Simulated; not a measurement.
# CBi, r2SCAN: a self-consistent calculation at fixed positions

Program: an electronic-structure code (development build), plane waves with its own PAW datasets. The cell is a known structure type with other elements put in, then strained and with its atoms displaced. It was generated, and needn't be a real material.

## Input

Lengths are in Å, energies in eV and positions fractional. Keys for the starting density, mixing and convergence are left out.

```yaml
crystal:
  lattice:
    - [-0.000416, 2.92468, 2.926944]
    - [2.924641, 0.000106, 2.926422]
    - [2.925366, 2.924882, -0.000619]
  atoms:
    - { symbol: C, position: [0.988021, 0.009226, 0.02883] }
    - { symbol: Bi, position: [0.29034, 0.179697, 0.279933] }
kpoints:
  mp_grid: { grid: [5, 5, 5], shift: [0.0, 0.0, 0.0] }
magnetization:
  spin_polarized: false
scf:
  occupations: { method: fermi_dirac, width: 0.0302 }
  lower_state_search: "off"
hamiltonian:
  pseudopotentials: { kind: paw }
  xc: r2scan
basis:
  ecutwfc: 500
```

## Result

- Free energy: -12658.8319 eV per cell, -6329.4160 eV per atom (its zero depends on the PAW datasets)
- Energy extrapolated to zero smearing: -12658.8297 eV per cell
- Valence electrons: 19
- k-points at the start of the run: 63
- Spin: not polarised

Electrons near each atom are the smooth valence density's integral over a sphere (radii in Å: C 1.06, Bi 1.40). The spheres may overlap, only waves up to 11 Å⁻¹ are summed, and the values aren't ionic charges.

| Atom | Electrons |
|---|---|
| C 1 | 3.35 |
| Bi 2 | 12.71 |

Long-wave Fourier components of the smooth valence density, as its integral over the cell times exp(-iG·r), in electrons:

| h k l | d, Å | Re | Im |
|---|---|---|---|
| 0 0 1 | 3.379 | 0.97 | -9.13 |
| 1 0 0 | 3.378 | 0.47 | -8.33 |
| 1 1 1 | 3.378 | 2.64 | 8.37 |
| 0 1 0 | 3.378 | 6.40 | -8.11 |
| 1 1 0 | 2.927 | -5.29 | -1.40 |
| 0 1 1 | 2.925 | -5.25 | -2.44 |
| 1 0 1 | 2.925 | -4.71 | 3.03 |
| 1 0 -1 | 2.070 | 5.83 | 0.00 |
| 0 1 -1 | 2.069 | 4.97 | 2.92 |
| 2 1 1 | 2.069 | 5.72 | -1.27 |
| 1 2 1 | 2.069 | 5.39 | 1.75 |
| 1 1 2 | 2.068 | 5.70 | -1.27 |
| 1 -1 0 | 2.068 | 4.76 | -2.85 |
| 1 1 -1 | 1.765 | 1.96 | -3.02 |

This state isn't known to be the ground state.
